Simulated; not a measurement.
# ZnWO6Sr2, revPBE0: a self-consistent calculation at fixed positions

Program: an electronic-structure code (development build), plane waves with its own PAW datasets. The cell is strained, with displaced atoms. It was generated, and needn't be a real material.

## Input

Lengths are in Å, energies in eV and positions fractional. Keys for the starting density, mixing and convergence are left out.

```yaml
crystal:
  lattice:
    - [-0.215059, 3.979738, 4.033801]
    - [3.927035, 0.079684, 3.739059]
    - [3.935987, 3.693948, 0.070731]
  atoms:
    - { symbol: Zn, position: [0.479096, 0.517576, 0.50932] }
    - { symbol: W, position: [0.997338, 0.005367, 0.996276] }
    - { symbol: O, position: [0.720262, 0.287061, 0.249681] }
    - { symbol: O, position: [0.258606, 0.751925, 0.286248] }
    - { symbol: O, position: [0.245766, 0.692575, 0.773386] }
    - { symbol: O, position: [0.731094, 0.300272, 0.714278] }
    - { symbol: O, position: [0.271704, 0.285199, 0.734394] }
    - { symbol: O, position: [0.737563, 0.727847, 0.267603] }
    - { symbol: Sr, position: [0.221643, 0.258407, 0.268778] }
    - { symbol: Sr, position: [0.753826, 0.732536, 0.765851] }
kpoints:
  mp_grid: { grid: [2, 3, 3], shift: [0, 0, 0] }
magnetization:
  spin_polarized: false
scf:
  occupations: { method: fermi_dirac }
hamiltonian:
  pseudopotentials: { kind: paw }
  xc: revpbe0
basis:
  ecutwfc: 420
```

## Result

The hybrid ran on the mesh above. Its free energy and density were then corrected to a 4×4×4 mesh, by adding the change that a revPBE run showed between the two meshes.

- Free energy: -24222.0944 eV per cell, -2422.2094 eV per atom (its zero depends on the PAW datasets)
- Valence electrons: 82
- k-points at the start of the run: 10
- Spin: not polarised

Electrons near each atom are the smooth valence density's integral over a sphere (radii in Å: Zn 1.40, W 1.40, O 0.95, Sr 1.40). The spheres may overlap, only waves up to 11 Å⁻¹ are summed, and the values aren't ionic charges.

| Atom | Electrons |
|---|---|
| Zn 1 | 14.70 |
| W 2 | 12.22 |
| O 3 | 5.71 |
| O 4 | 5.82 |
| O 5 | 5.76 |
| O 6 | 5.78 |
| O 7 | 5.81 |
| O 8 | 5.75 |
| Sr 9 | 8.09 |
| Sr 10 | 8.09 |

Long-wave Fourier components of the smooth valence density, as its integral over the cell times exp(-iG·r), in electrons:

| h k l | d, Å | Re | Im |
|---|---|---|---|
| 1 0 0 | 4.802 | -1.35 | -1.12 |
| 1 1 1 | 4.473 | -5.39 | 0.61 |
| 0 0 1 | 4.344 | -2.94 | 0.74 |
| 0 1 0 | 4.334 | -7.80 | 0.84 |
| 0 1 1 | 4.030 | 16.7 | -2.83 |
| 1 1 0 | 3.834 | 16.6 | -0.16 |
| 1 0 1 | 3.781 | 16.9 | 1.10 |
| 1 0 -1 | 2.854 | 14.7 | 2.05 |
| 2 1 1 | 2.827 | 15.0 | 5.08 |
| 1 -1 0 | 2.827 | 15.2 | 0.79 |
| 1 2 1 | 2.707 | 14.8 | -3.94 |
| 1 1 2 | 2.693 | 14.3 | -1.31 |
| 0 1 -1 | 2.575 | 13.3 | 2.82 |
| 1 -1 -1 | 2.501 | -1.07 | -2.10 |

This state isn't known to be the ground state.
